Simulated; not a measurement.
# K2Sb2Ru2, PBE with spin-orbit coupling: a self-consistent calculation at fixed positions

Program: an electronic-structure code (development build), plane waves with its own PAW datasets. The cell is a known structure type with other elements put in, at an estimated volume. It was generated, and needn't be a real material.

## Input

Lengths are in Å, energies in eV and positions fractional. Keys for the starting density, mixing and convergence are left out.

```yaml
crystal:
  lattice:
    - [4.284929, 0.0, 0.0]
    - [0.0, 4.284929, 0.0]
    - [0.0, 0.0, 8.733949]
  atoms:
    - { symbol: K, position: [0.0, 0.5, 0.295] }
    - { symbol: K, position: [0.5, 0.0, 0.705] }
    - { symbol: Sb, position: [0.0, 0.0, 0.0] }
    - { symbol: Sb, position: [0.5, 0.5, 0.0] }
    - { symbol: Ru, position: [0.0, 0.5, 0.641] }
    - { symbol: Ru, position: [0.5, 0.0, 0.359] }
kpoints:
  mp_grid: { grid: [4, 4, 2], shift: [0.5, 0.5, 0.0] }
magnetization:
  noncollinear: true
  spin_orbit: true
scf:
  occupations: { method: fermi_dirac }
hamiltonian:
  pseudopotentials: { kind: paw_fr }
  xc: pbe
basis:
  ecutwfc: 420
```

## Result

- Free energy: -27800.4090 eV per cell, -4633.4015 eV per atom (its zero depends on the PAW datasets)
- Energy extrapolated to zero smearing: -27800.1835 eV per cell
- Valence electrons: 80
- k-points at the start of the run: 6
- Spin: spinor wavefunctions, with every site's spin moment under 0.01 μB

Electrons near each atom are the smooth valence density's integral over a sphere (radii in Å: K 1.40, Sb 1.40, Ru 1.40). The spheres may overlap, only waves up to 11 Å⁻¹ are summed, and the values aren't ionic charges.

| Atom | Electrons |
|---|---|
| K 1 | 8.01 |
| K 2 | 8.01 |
| Sb 3 | 13.06 |
| Sb 4 | 13.06 |
| Ru 5 | 14.64 |
| Ru 6 | 14.64 |

Long-wave Fourier components of the smooth valence density, as its integral over the cell times exp(-iG·r), in electrons:

| h k l | d, Å | Re | Im |
|---|---|---|---|
| 0 0 1 | 8.734 | 4.17 | 0.00 |
| 0 0 2 | 4.367 | 6.66 | 0.00 |
| 0 1 1 | 3.847 | 0.00 | -6.29 |
| 0 1 -1 | 3.847 | 0.00 | 6.29 |
| 1 0 1 | 3.847 | 0.00 | 6.29 |
| 1 0 -1 | 3.847 | 0.00 | -6.29 |
| 0 1 2 | 3.058 | 0.00 | 13.8 |
| 0 1 -2 | 3.058 | 0.00 | -13.8 |
| 1 0 2 | 3.058 | 0.00 | -13.8 |
| 1 0 -2 | 3.058 | 0.00 | 13.8 |
| 1 1 0 | 3.030 | -11.7 | 0.00 |
| 1 -1 0 | 3.030 | -11.7 | 0.00 |
| 0 0 3 | 2.911 | 41.1 | 0.00 |
| 1 1 1 | 2.862 | 31.3 | 0.00 |

A later search on this cell and these settings reached a state 87 meV per atom lower, so the state above isn't the ground state.
